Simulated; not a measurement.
# O4Cl2Cd2Bi, a composed functional: a self-consistent calculation at fixed positions

Program: an electronic-structure code (development build), plane waves with its own PAW datasets. The cell is a crystal's, with a point defect. It was generated, and needn't be a real material.

## Input

Lengths are in Å, energies in eV and positions fractional. Keys for the starting density, mixing and convergence are left out.

```yaml
crystal:
  lattice:
    - [7.418575, -0.058367, -0.231494]
    - [-0.031843, 4.080103, 0.046744]
    - [-1.365185, 0.076356, 6.035809]
  atoms:
    - { symbol: O, position: [0.874245, 0.235361, 0.599703] }
    - { symbol: O, position: [0.156958, 0.751492, 0.510512] }
    - { symbol: O, position: [0.385622, 0.202188, 0.589425] }
    - { symbol: O, position: [0.588066, 0.708694, 0.448142] }
    - { symbol: Cl, position: [0.836318, 0.716796, 0.030718] }
    - { symbol: Cl, position: [0.201396, 0.289164, 0.936848] }
    - { symbol: Cd, position: [0.893491, 0.760095, 0.656813] }
    - { symbol: Cd, position: [0.075893, 0.245835, 0.348429] }
    - { symbol: Bi, position: [0.411105, 0.773104, 0.697217] }
kpoints:
  mp_grid: { grid: [3, 5, 3], shift: [0.5, 0.0, 0.0] }
magnetization:
  spin_polarized: false
scf:
  occupations: { method: fermi_dirac, width: 0.077 }
  lower_state_search: "off"
hamiltonian:
  pseudopotentials: { kind: paw }
  xc: { exchange: pbe, correlation: pbe }
total_charge: 1
basis:
  ecutwfc: 420
```

## Result

- Free energy: -33331.5286 eV per cell, -3703.5032 eV per atom (its zero depends on the PAW datasets)
- Energy extrapolated to zero smearing: -33331.4383 eV per cell
- Valence electrons: 92
- k-points at the start of the run: 23
- Spin: not polarised

Electrons near each atom are the smooth valence density's integral over a sphere (radii in Å: O 0.95, Cl 1.28, Cd 1.40, Bi 1.40). The spheres may overlap, only waves up to 11 Å⁻¹ are summed, and the values aren't ionic charges.

| Atom | Electrons |
|---|---|
| O 1 | 5.45 |
| O 2 | 5.66 |
| O 3 | 5.64 |
| O 4 | 5.27 |
| Cl 5 | 6.08 |
| Cl 6 | 6.01 |
| Cd 7 | 18.84 |
| Cd 8 | 18.47 |
| Bi 9 | 13.12 |

Long-wave Fourier components of the smooth valence density, as its integral over the cell times exp(-iG·r), in electrons:

| h k l | d, Å | Re | Im |
|---|---|---|---|
| 1 0 0 | 7.184 | 22.7 | -5.92 |
| 0 0 1 | 5.989 | -33.0 | 17.8 |
| 1 0 -1 | 5.300 | -1.27 | 10.8 |
| 1 0 1 | 4.120 | -12.3 | -5.31 |
| 0 1 0 | 4.079 | 1.39 | 9.88 |
| 2 0 0 | 3.592 | 11.3 | 12.7 |
| 1 -1 0 | 3.562 | 16.1 | 7.98 |
| 1 1 0 | 3.532 | -17.0 | -10.7 |
| 2 0 -1 | 3.491 | 20.2 | 0.39 |
| 0 1 1 | 3.406 | -26.7 | -0.70 |
| 0 1 -1 | 3.337 | 19.8 | -6.11 |
| 1 -1 -1 | 3.275 | -12.8 | 0.30 |
| 1 1 -1 | 3.192 | 11.1 | 4.96 |
| 1 0 -2 | 3.049 | -14.2 | -2.95 |

This state isn't known to be the ground state.
